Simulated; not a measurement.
# Bi2Cu2Cl8, r2SCAN: a self-consistent calculation at fixed positions

Program: an electronic-structure code (development build), plane waves with its own PAW datasets. The cell is a known structure type with other elements put in, at an estimated volume. It was generated, and needn't be a real material.

## Input

Lengths are in Å, energies in eV and positions fractional. Keys for the starting density, mixing and convergence are left out.

```yaml
crystal:
  lattice:
    - [-4.56020931, 4.56020931, 4.11124473]
    - [4.56020931, -4.56020931, 4.11124473]
    - [4.56020931, 4.56020931, -4.11124473]
  atoms:
    - { symbol: Bi, position: [0.875, 0.125, 0.75] }
    - { symbol: Bi, position: [0.125, 0.875, 0.25] }
    - { symbol: Cu, position: [0.625, 0.375, 0.25] }
    - { symbol: Cu, position: [0.375, 0.625, 0.75] }
    - { symbol: Cl, position: [0.28, 0.208, 0.072] }
    - { symbol: Cl, position: [0.208, 0.636, 0.928] }
    - { symbol: Cl, position: [0.636, 0.208, 0.428] }
    - { symbol: Cl, position: [0.208, 0.28, 0.572] }
    - { symbol: Cl, position: [0.72, 0.792, 0.928] }
    - { symbol: Cl, position: [0.792, 0.72, 0.428] }
    - { symbol: Cl, position: [0.364, 0.792, 0.572] }
    - { symbol: Cl, position: [0.792, 0.364, 0.072] }
kpoints:
  mp_grid: { grid: [3, 3, 3], shift: [0.5, 0.5, 0.5] }
magnetization:
  spin_polarized: false
scf:
  occupations: { method: fermi_dirac }
  lower_state_search: "off"
hamiltonian:
  pseudopotentials: { kind: paw }
  xc: r2scan
basis:
  ecutwfc: 500
```

## Result

- Free energy: -46761.9504 eV per cell, -3896.8292 eV per atom (its zero depends on the PAW datasets)
- Energy extrapolated to zero smearing: -46761.9482 eV per cell
- Valence electrons: 124
- k-points at the start of the run: 6
- Spin: not polarised

Electrons near each atom are the smooth valence density's integral over a sphere (radii in Å: Bi 1.40, Cu 1.40, Cl 1.28). The spheres may overlap, only waves up to 11 Å⁻¹ are summed, and the values aren't ionic charges.

| Atom | Electrons |
|---|---|
| Bi 1 | 12.34 |
| Bi 2 | 12.34 |
| Cu 3 | 19.26 |
| Cu 4 | 19.26 |
| Cl 5 | 6.26 |
| Cl 6 | 6.26 |
| Cl 7 | 6.26 |
| Cl 8 | 6.26 |
| Cl 9 | 6.26 |
| Cl 10 | 6.26 |
| Cl 11 | 6.26 |
| Cl 12 | 6.26 |

Long-wave Fourier components of the smooth valence density, as its integral over the cell times exp(-iG·r), in electrons:

| h k l | d, Å | Re | Im |
|---|---|---|---|
| 0 1 0 | 6.107 | -11.5 | 0.00 |
| 0 1 -1 | 6.107 | 11.5 | 0.00 |
| 1 0 0 | 6.107 | -11.5 | 0.00 |
| 1 0 -1 | 6.107 | -11.5 | 0.00 |
| 1 -1 1 | 4.560 | -62.3 | 0.00 |
| 1 -1 -1 | 4.560 | 62.3 | 0.00 |
| 0 1 1 | 3.654 | -19.3 | 0.00 |
| 0 1 -2 | 3.654 | 19.3 | 0.00 |
| 1 0 1 | 3.654 | 19.3 | 0.00 |
| 1 0 -2 | 3.654 | 19.3 | 0.00 |
| 1 -2 0 | 3.654 | 19.3 | 0.00 |
| 1 -2 1 | 3.654 | 19.3 | 0.00 |
| 2 -1 0 | 3.654 | 19.3 | 0.00 |
| 2 -1 -1 | 3.654 | -19.3 | 0.00 |

This state isn't known to be the ground state.
